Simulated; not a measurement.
# Ti2Sb2, r2SCAN: a self-consistent calculation at fixed positions

Program: an electronic-structure code (development build), plane waves with its own PAW datasets. The cell is disordered. It was generated, and needn't be a real material.

## Input

Lengths are in Å, energies in eV and positions fractional. Keys for the starting density, mixing and convergence are left out.

```yaml
crystal:
  lattice:
    - [4.604751, -1.097708, 0.161817]
    - [0.790912, 3.94194, 0.225663]
    - [0.711994, 0.048663, 5.455742]
  atoms:
    - { symbol: Ti, position: [0.473729, 0.778862, 0.292831] }
    - { symbol: Ti, position: [0.970233, 0.260715, 0.350216] }
    - { symbol: Sb, position: [0.779572, 0.528149, 0.834184] }
    - { symbol: Sb, position: [0.205673, 0.041092, 0.855453] }
kpoints:
  mp_grid: { grid: [4, 5, 4], shift: [0.0, 0.5, 0.5] }
magnetization:
  spin_polarized: false
scf:
  occupations: { method: fermi_dirac }
  lower_state_search: "off"
hamiltonian:
  pseudopotentials: { kind: paw }
  xc: r2scan
basis:
  ecutwfc: 500
```

## Result

- Free energy: -18005.3132 eV per cell, -4501.3283 eV per atom (its zero depends on the PAW datasets)
- Energy extrapolated to zero smearing: -18005.2302 eV per cell
- Valence electrons: 54
- k-points at the start of the run: 40
- Spin: not polarised

Electrons near each atom are the smooth valence density's integral over a sphere (radii in Å: Ti 1.40, Sb 1.40). The spheres may overlap, only waves up to 11 Å⁻¹ are summed, and the values aren't ionic charges.

| Atom | Electrons |
|---|---|
| Ti 1 | 10.49 |
| Ti 2 | 10.54 |
| Sb 3 | 13.12 |
| Sb 4 | 13.11 |

Long-wave Fourier components of the smooth valence density, as its integral over the cell times exp(-iG·r), in electrons:

| h k l | d, Å | Re | Im |
|---|---|---|---|
| 0 0 1 | 5.408 | 5.35 | 2.70 |
| 1 0 0 | 4.672 | 5.35 | 0.45 |
| 0 1 0 | 4.006 | 0.79 | -1.02 |
| 1 0 1 | 3.857 | -1.02 | 3.73 |
| 0 1 1 | 3.378 | 2.48 | 0.16 |
| 1 0 -1 | 3.283 | 0.95 | -6.22 |
| 1 -1 0 | 3.117 | 0.25 | -3.01 |
| 0 1 -1 | 3.080 | -0.65 | 3.54 |
| 1 1 0 | 2.970 | -2.23 | -31.2 |
| 1 1 1 | 2.818 | -0.39 | -6.43 |
| 1 -1 1 | 2.740 | 28.1 | -7.12 |
| 0 0 2 | 2.704 | -13.8 | 24.6 |
| 1 -1 -1 | 2.663 | -19.2 | -20.1 |
| 1 0 2 | 2.524 | 2.22 | 4.58 |

This state isn't known to be the ground state.
